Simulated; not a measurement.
# Ba2Si2Zn2, a composed functional: a self-consistent calculation at fixed positions

Program: an electronic-structure code (development build), plane waves with its own PAW datasets. The cell is strained, with displaced atoms. It was generated, and needn't be a real material.

## Input

Lengths are in Å, energies in eV and positions fractional. Keys for the starting density, mixing and convergence are left out.

```yaml
crystal:
  lattice:
    - [2.190942, 3.805422, -0.016372]
    - [-2.092754, 3.748733, -0.056761]
    - [0.089147, -0.093196, 9.456448]
  atoms:
    - { symbol: Ba, position: [0.995192, 0.008177, 0.001414] }
    - { symbol: Ba, position: [0.008083, 0.991677, 0.495814] }
    - { symbol: Si, position: [0.33848, 0.330379, 0.251149] }
    - { symbol: Si, position: [0.680895, 0.671376, 0.754999] }
    - { symbol: Zn, position: [0.336423, 0.326192, 0.754206] }
    - { symbol: Zn, position: [0.63731, 0.690748, 0.250645] }
kpoints:
  mp_grid: { grid: [3, 3, 1], shift: [0, 0, 0] }
magnetization:
  spin_polarized: false
scf:
  occupations: { method: fermi_dirac }
hamiltonian:
  pseudopotentials: { kind: paw }
  xc:
    exchange: pbe
    correlation: pbe
    exx: { coeff: 0.451, omega: 0.169 }
basis:
  ecutwfc: 420
```

## Result

The hybrid ran on the mesh above. Its free energy and density were then corrected to a 5×5×2 mesh, by adding the change that a PBE run showed between the two meshes.

- Free energy: -19830.2588 eV per cell, -3305.0431 eV per atom (its zero depends on the PAW datasets)
- Valence electrons: 52
- k-points at the start of the run: 5
- Spin: not polarised

Electrons near each atom are the smooth valence density's integral over a sphere (radii in Å: Ba 1.40, Si 1.40, Zn 1.40). The spheres may overlap, only waves up to 11 Å⁻¹ are summed, and the values aren't ionic charges.

| Atom | Electrons |
|---|---|
| Ba 1 | 7.36 |
| Ba 2 | 7.35 |
| Si 3 | 3.37 |
| Si 4 | 3.34 |
| Zn 5 | 11.37 |
| Zn 6 | 11.39 |

Long-wave Fourier components of the smooth valence density, as the integral over the cell of the density times exp(-iG·r), in electrons:

| h k l | d, Å | Re | Im |
|---|---|---|---|
| 0 0 1 | 9.454 | 0.35 | -0.29 |
| 0 0 2 | 4.727 | -13.4 | 1.05 |
| 1 1 0 | 3.776 | -1.79 | -0.21 |
| 1 0 0 | 3.768 | -3.20 | -0.88 |
| 0 1 0 | 3.683 | -0.06 | 0.42 |
| 1 1 -1 | 3.531 | 12.9 | 0.88 |
| 1 0 1 | 3.509 | 11.7 | 1.42 |
| 1 0 -1 | 3.492 | -11.9 | -1.05 |
| 1 1 1 | 3.482 | -13.2 | -0.70 |
| 0 1 -1 | 3.463 | -13.7 | 0.38 |
| 0 1 1 | 3.402 | 13.5 | -1.63 |
| 0 0 3 | 3.151 | -0.66 | -0.36 |
| 1 1 -2 | 2.979 | 16.6 | 0.29 |
| 1 0 2 | 2.957 | 17.8 | 0.47 |

This state isn't known to be the ground state.
